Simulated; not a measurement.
# CdCs, PBE: a self-consistent calculation at fixed positions

Program: an electronic-structure code (development build), plane waves with its own PAW datasets. The cell is a known structure type with other elements put in, at an estimated volume. It was generated, and needn't be a real material.

## Input

Lengths are in Å, energies in eV and positions fractional. Keys for the starting density, mixing and convergence are left out.

```yaml
crystal:
  lattice:
    - [0.0, 3.425794, 3.425794]
    - [3.425794, 0.0, 3.425794]
    - [3.425794, 3.425794, 0.0]
  atoms:
    - { symbol: Cd, position: [0.0, 0.0, 0.0] }
    - { symbol: Cs, position: [0.25, 0.25, 0.25] }
kpoints:
  mp_grid: { grid: [5, 5, 5], shift: [0.0, 0.0, 0.0] }
magnetization:
  spin_polarized: false
scf:
  occupations: { method: fermi_dirac }
  lower_state_search: "off"
hamiltonian:
  pseudopotentials: { kind: paw }
  xc: pbe
basis:
  ecutwfc: 420
```

## Result

- Free energy: -13922.8572 eV per cell, -6961.4286 eV per atom (its zero depends on the PAW datasets)
- Energy extrapolated to zero smearing: -13922.8260 eV per cell
- Valence electrons: 29
- k-points at the start of the run: 10
- Spin: not polarised

Electrons near each atom are the smooth valence density's integral over a sphere (radii in Å: Cd 1.40, Cs 1.40). The spheres may overlap, only waves up to 11 Å⁻¹ are summed, and the values aren't ionic charges.

| Atom | Electrons |
|---|---|
| Cd 1 | 18.87 |
| Cs 2 | 6.79 |

Long-wave Fourier components of the smooth valence density, as its integral over the cell times exp(-iG·r), in electrons:

| h k l | d, Å | Re | Im |
|---|---|---|---|
| 0 0 1 | 3.956 | 15.7 | -4.53 |
| 0 1 0 | 3.956 | 15.7 | -4.53 |
| 1 0 0 | 3.956 | 15.7 | -4.53 |
| 1 1 1 | 3.956 | 15.7 | 4.53 |
| 0 1 1 | 3.426 | 10.8 | 0.00 |
| 1 0 1 | 3.426 | 10.8 | 0.00 |
| 1 1 0 | 3.426 | 10.8 | 0.00 |
| 0 1 -1 | 2.422 | 13.0 | 0.00 |
| 1 0 -1 | 2.422 | 13.0 | 0.00 |
| 1 1 2 | 2.422 | 13.0 | 0.00 |
| 1 -1 0 | 2.422 | 13.0 | 0.00 |
| 1 2 1 | 2.422 | 13.0 | 0.00 |
| 2 1 1 | 2.422 | 13.0 | 0.00 |
| 0 1 2 | 2.066 | 9.59 | 0.77 |

This state isn't known to be the ground state.
